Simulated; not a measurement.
# Sr4Cd2Se2O6, r2SCAN: a self-consistent calculation at fixed positions

Program: an electronic-structure code (development build), plane waves with its own PAW datasets. The cell is a known structure type with other elements put in, at an estimated volume. It was generated, and needn't be a real material.

## Input

Lengths are in Å, energies in eV and positions fractional. Keys for the starting density, mixing and convergence are left out.

```yaml
crystal:
  lattice:
    - [4.120432, 0.0, 0.0]
    - [0.0, 4.120432, 0.0]
    - [0.0, 0.0, 14.040221]
  atoms:
    - { symbol: Sr, position: [0.25, 0.25, 0.1219] }
    - { symbol: Sr, position: [0.75, 0.75, 0.8781] }
    - { symbol: Sr, position: [0.25, 0.25, 0.39498] }
    - { symbol: Sr, position: [0.75, 0.75, 0.60502] }
    - { symbol: Cd, position: [0.75, 0.75, 0.27216] }
    - { symbol: Cd, position: [0.25, 0.25, 0.72784] }
    - { symbol: Se, position: [0.75, 0.75, 0.0674] }
    - { symbol: Se, position: [0.25, 0.25, 0.9326] }
    - { symbol: O, position: [0.25, 0.75, 0.2461] }
    - { symbol: O, position: [0.75, 0.25, 0.2461] }
    - { symbol: O, position: [0.75, 0.25, 0.7539] }
    - { symbol: O, position: [0.25, 0.75, 0.7539] }
    - { symbol: O, position: [0.75, 0.75, 0.4188] }
    - { symbol: O, position: [0.25, 0.25, 0.5812] }
kpoints:
  mp_grid: { grid: [5, 5, 2], shift: [0.5, 0.5, 0.0] }
magnetization:
  spin_polarized: false
scf:
  occupations: { method: fermi_dirac }
  lower_state_search: "off"
hamiltonian:
  pseudopotentials: { kind: paw }
  xc: r2scan
basis:
  ecutwfc: 500
```

## Result

- Free energy: -45131.6579 eV per cell, -3223.6898 eV per atom (its zero depends on the PAW datasets)
- Energy extrapolated to zero smearing: -45131.5368 eV per cell
- Valence electrons: 148
- k-points at the start of the run: 12
- Spin: not polarised

Electrons near each atom are the smooth valence density's integral over a sphere (radii in Å: Sr 1.40, Cd 1.40, Se 1.40, O 0.95). The spheres may overlap, only waves up to 11 Å⁻¹ are summed, and the values aren't ionic charges.

| Atom | Electrons |
|---|---|
| Sr 1 | 8.18 |
| Sr 2 | 8.18 |
| Sr 3 | 7.96 |
| Sr 4 | 7.96 |
| Cd 5 | 19.21 |
| Cd 6 | 19.21 |
| Se 7 | 15.10 |
| Se 8 | 15.10 |
| O 9 | 5.63 |
| O 10 | 5.63 |
| O 11 | 5.63 |
| O 12 | 5.63 |
| O 13 | 5.60 |
| O 14 | 5.60 |

Long-wave Fourier components of the smooth valence density, as its integral over the cell times exp(-iG·r), in electrons:

| h k l | d, Å | Re | Im |
|---|---|---|---|
| 0 0 1 | 14.040 | 12.1 | 0.00 |
| 0 0 2 | 7.020 | -27.8 | 0.00 |
| 0 0 3 | 4.680 | 15.6 | 0.00 |
| 0 1 1 | 3.954 | 30.4 | 0.00 |
| 0 1 -1 | 3.954 | -30.4 | 0.00 |
| 1 0 1 | 3.954 | 30.4 | 0.00 |
| 1 0 -1 | 3.954 | -30.4 | 0.00 |
| 0 1 2 | 3.554 | 0.90 | 0.00 |
| 0 1 -2 | 3.554 | -0.90 | 0.00 |
| 1 0 2 | 3.554 | 0.90 | 0.00 |
| 1 0 -2 | 3.554 | -0.90 | 0.00 |
| 0 0 4 | 3.510 | 16.6 | 0.00 |
| 0 1 3 | 3.093 | -10.3 | 0.00 |
| 0 1 -3 | 3.093 | 10.3 | 0.00 |

This state isn't known to be the ground state.
